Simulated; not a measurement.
# Cu2O4Ag2, r2SCAN +U: a self-consistent calculation at fixed positions

Program: an electronic-structure code (development build), plane waves with its own PAW datasets. The cell matches entry 3000419 of the Crystallography Open Database, at 0.964 times its volume per atom.

## Input

Lengths are in Å, energies in eV and positions fractional. Keys for the starting density, mixing and convergence are left out.

```yaml
crystal:
  lattice:
    - [3.0020386, 0.0, 0.0]
    - [-1.5010193, 2.5998405, 0.0]
    - [0.0, 0.0, 12.24424759]
  atoms:
    - { symbol: Cu, position: [0.0, 0.0, 0.0] }
    - { symbol: Cu, position: [0.0, 0.0, 0.5] }
    - { symbol: O, position: [0.33333, 0.66667, 0.08333] }
    - { symbol: O, position: [0.66667, 0.33333, 0.58333] }
    - { symbol: O, position: [0.33333, 0.66667, 0.41667] }
    - { symbol: O, position: [0.66667, 0.33333, 0.91667] }
    - { symbol: Ag, position: [0.33333, 0.66667, 0.25] }
    - { symbol: Ag, position: [0.66667, 0.33333, 0.75] }
kpoints:
  mp_grid: { grid: [7, 7, 2], shift: [0.0, 0.0, 0.5] }
magnetization:
  spin_polarized: true
scf:
  occupations: { method: fermi_dirac }
hamiltonian:
  pseudopotentials: { kind: paw }
  xc: r2scan
  hubbard:
    projectors: all-electron-ortho-atomic
    sites: [{ species: Cu, l: d, u: 2.16, j: 0.51 }]
basis:
  ecutwfc: 500
```

## Result

- Free energy: -30737.5341 eV per cell, -3842.1918 eV per atom (its zero depends on the PAW datasets)
- Energy extrapolated to zero smearing: -30737.5206 eV per cell
- Valence electrons: 100
- k-points at the start of the run: 49 (the crystal's symmetry wasn't imposed)
- Spin: collinear
- Total spin moment of the cell: about 0.0 μB

Electrons near each atom are the smooth valence density's integral over a sphere (radii in Å: Cu 1.40, O 0.95, Ag 1.40). The spheres may overlap, only waves up to 11 Å⁻¹ are summed, and the values aren't ionic charges. The spin moments are the program's own, from other spheres that don't overlap.

| Atom | Electrons | Spin moment, μB |
|---|---|---|
| Cu 1 | 19.03 | 0.96 |
| Cu 2 | 19.03 | -0.96 |
| O 3 | 5.66 | 0.43 |
| O 4 | 5.66 | -0.43 |
| O 5 | 5.66 | -0.43 |
| O 6 | 5.66 | 0.43 |
| Ag 7 | 18.19 | 0.00 |
| Ag 8 | 18.19 | 0.00 |

Long-wave Fourier components of the smooth valence density, as the integral over the cell of the density times exp(-iG·r), in electrons:

| h k l | d, Å | Re | Im |
|---|---|---|---|
| 0 0 2 | 6.122 | 12.3 | 0.00 |
| 0 0 4 | 3.061 | 45.6 | 0.00 |
| 1 0 0 | 2.600 | 7.60 | 0.00 |
| 1 -1 0 | 2.600 | 7.60 | 0.00 |
| 0 1 0 | 2.600 | 7.60 | 0.00 |
| 1 0 1 | 2.543 | -25.8 | 0.00 |
| 1 0 -1 | 2.543 | 25.8 | 0.00 |
| 1 -1 1 | 2.543 | 25.8 | 0.00 |
| 1 -1 -1 | 2.543 | -25.8 | 0.00 |
| 0 1 1 | 2.543 | 25.8 | 0.00 |
| 0 1 -1 | 2.543 | -25.8 | 0.00 |
| 1 0 2 | 2.393 | 32.3 | 0.00 |
| 1 0 -2 | 2.393 | 32.3 | 0.00 |
| 1 -1 2 | 2.393 | 32.3 | 0.00 |

This state isn't known to be the ground state.
